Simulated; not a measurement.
# VPt3, BLYP: a self-consistent calculation at fixed positions

Program: an electronic-structure code (development build), plane waves with its own PAW datasets. The cell matches entry 2311011 of the Crystallography Open Database, at 0.975 times its volume per atom.

## Input

Lengths are in Å, energies in eV and positions fractional. Keys for the starting density, mixing and convergence are left out.

```yaml
crystal:
  lattice:
    - [0.0, 3.829119, 0.0]
    - [3.829119, 0.0, 0.0]
    - [1.914559, 1.914559, -3.879697]
  atoms:
    - { symbol: V, position: [0.0, 0.0, 0.0] }
    - { symbol: Pt, position: [0.5, 0.5, 0.0] }
    - { symbol: Pt, position: [0.75, 0.25, 0.5] }
    - { symbol: Pt, position: [0.25, 0.75, 0.5] }
kpoints:
  mp_grid: { grid: [5, 5, 5], shift: [0.0, 0.0, 0.0] }
magnetization:
  spin_polarized: false
scf:
  occupations: { method: fermi_dirac, width: 0.0161 }
  lower_state_search: "off"
hamiltonian:
  pseudopotentials: { kind: paw }
  xc: blyp
basis:
  ecutwfc: 420
```

## Result

- Free energy: -40567.3634 eV per cell, -10141.8408 eV per atom (its zero depends on the PAW datasets)
- Energy extrapolated to zero smearing: -40567.3602 eV per cell
- Valence electrons: 67
- k-points at the start of the run: 18
- Spin: not polarised

Electrons near each atom are the smooth valence density's integral over a sphere (radii in Å: V 1.40, Pt 1.40). The spheres may overlap, only waves up to 11 Å⁻¹ are summed, and the values aren't ionic charges.

| Atom | Electrons |
|---|---|
| V 1 | 12.36 |
| Pt 2 | 17.30 |
| Pt 3 | 17.29 |
| Pt 4 | 17.29 |

Long-wave Fourier components of the smooth valence density, as its integral over the cell times exp(-iG·r), in electrons:

| h k l | d, Å | Re | Im |
|---|---|---|---|
| 0 0 1 | 3.880 | -3.39 | 0.00 |
| 0 1 0 | 3.434 | -3.04 | 0.00 |
| 1 0 0 | 3.434 | -3.04 | 0.00 |
| 0 1 1 | 3.434 | -3.04 | 0.00 |
| 1 0 1 | 3.434 | -3.04 | 0.00 |
| 1 1 1 | 2.708 | -2.12 | 0.00 |
| 1 -1 0 | 2.708 | -2.12 | 0.00 |
| 1 1 0 | 2.220 | 29.0 | 0.00 |
| 1 1 2 | 2.220 | 29.0 | 0.00 |
| 1 -1 1 | 2.220 | 29.0 | 0.00 |
| 1 -1 -1 | 2.220 | 29.0 | 0.00 |
| 0 1 2 | 2.143 | -1.05 | 0.00 |
| 0 1 -1 | 2.143 | -1.05 | 0.00 |
| 1 0 2 | 2.143 | -1.05 | 0.00 |

This state isn't known to be the ground state.
